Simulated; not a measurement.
# Ag10Ce2, r2SCAN: a self-consistent calculation at fixed positions

Program: an electronic-structure code (development build), plane waves with its own PAW datasets. The cell is a known structure type with other elements put in, at an estimated volume. It was generated, and needn't be a real material.

## Input

Lengths are in Å, energies in eV and positions fractional. Keys for the starting density, mixing and convergence are left out.

```yaml
crystal:
  lattice:
    - [0.0, 9.92375982, 0.0]
    - [-2.86474365, 4.96187991, 4.84216353]
    - [2.86474365, 4.96187991, 4.84216353]
  atoms:
    - { symbol: Ag, position: [0.25, 0.25, 0.25] }
    - { symbol: Ag, position: [0.75, 0.75, 0.75] }
    - { symbol: Ag, position: [0.0, 0.0, 0.5] }
    - { symbol: Ag, position: [0.5, 0.5, 0.0] }
    - { symbol: Ag, position: [0.0, 0.5, 0.0] }
    - { symbol: Ag, position: [0.5, 0.0, 0.5] }
    - { symbol: Ag, position: [0.33335, 5.0e-05, 0.99995] }
    - { symbol: Ag, position: [0.83335, 0.50005, 0.49995] }
    - { symbol: Ag, position: [0.16665, 0.50005, 0.49995] }
    - { symbol: Ag, position: [0.66665, 5.0e-05, 0.99995] }
    - { symbol: Ce, position: [0.0, 0.0, 0.0], spin: 1.0 }
    - { symbol: Ce, position: [0.5, 0.5, 0.5], spin: 1.0 }
kpoints:
  mp_grid: { grid: [3, 4, 4], shift: [0.5, 0.5, 0.5] }
magnetization:
  spin_polarized: true
scf:
  occupations: { method: gaussian, width: 0.1891 }
hamiltonian:
  pseudopotentials: { kind: paw }
  xc: r2scan
basis:
  ecutwfc: 500
```

## Result

- Free energy: -89219.8116 eV per cell, -7434.9843 eV per atom (its zero depends on the PAW datasets)
- Energy extrapolated to zero smearing: -89219.7220 eV per cell
- Valence electrons: 214
- k-points at the start of the run: 24 (the crystal's symmetry wasn't imposed)
- Spin: collinear

Electrons near each atom are the smooth valence density's integral over a sphere (radii in Å: Ag 1.40, Ce 1.40). The spheres may overlap, only waves up to 11 Å⁻¹ are summed, and the values aren't ionic charges. The spin moments are the program's own, from other spheres that don't overlap.

| Atom | Electrons | Spin moment, μB |
|---|---|---|
| Ag 1 | 18.06 | 0.01 |
| Ag 2 | 18.06 | 0.01 |
| Ag 3 | 18.06 | 0.01 |
| Ag 4 | 18.06 | 0.01 |
| Ag 5 | 18.06 | 0.01 |
| Ag 6 | 18.06 | 0.01 |
| Ag 7 | 18.07 | 0.01 |
| Ag 8 | 18.07 | 0.01 |
| Ag 9 | 18.07 | 0.01 |
| Ag 10 | 18.07 | 0.01 |
| Ce 11 | 9.18 | 1.22 |
| Ce 12 | 9.18 | 1.22 |

Long-wave Fourier components of the smooth valence density, as its integral over the cell times exp(-iG·r), in electrons:

| h k l | d, Å | Re | Im |
|---|---|---|---|
| 1 0 1 | 4.962 | -48.9 | -0.01 |
| 1 1 0 | 4.962 | -48.9 | 0.01 |
| 2 1 1 | 4.962 | -48.8 | 0.00 |
| 0 1 1 | 4.842 | -16.3 | 0.00 |
| 1 0 -1 | 3.466 | 11.2 | 0.01 |
| 1 1 2 | 3.466 | 11.2 | -0.01 |
| 1 2 1 | 3.466 | 11.2 | 0.01 |
| 1 -1 0 | 3.466 | 11.2 | -0.01 |
| 2 0 0 | 3.466 | 11.3 | 0.00 |
| 2 2 2 | 3.466 | 11.2 | 0.00 |
| 0 1 -1 | 2.865 | 32.7 | -0.03 |
| 3 1 2 | 2.865 | 32.7 | 0.02 |
| 3 2 1 | 2.865 | 32.7 | -0.02 |
| 2 0 2 | 2.481 | 49.4 | -0.01 |

This state isn't known to be the ground state. An open f shell has many self-consistent states, and a run often ends in a higher one.
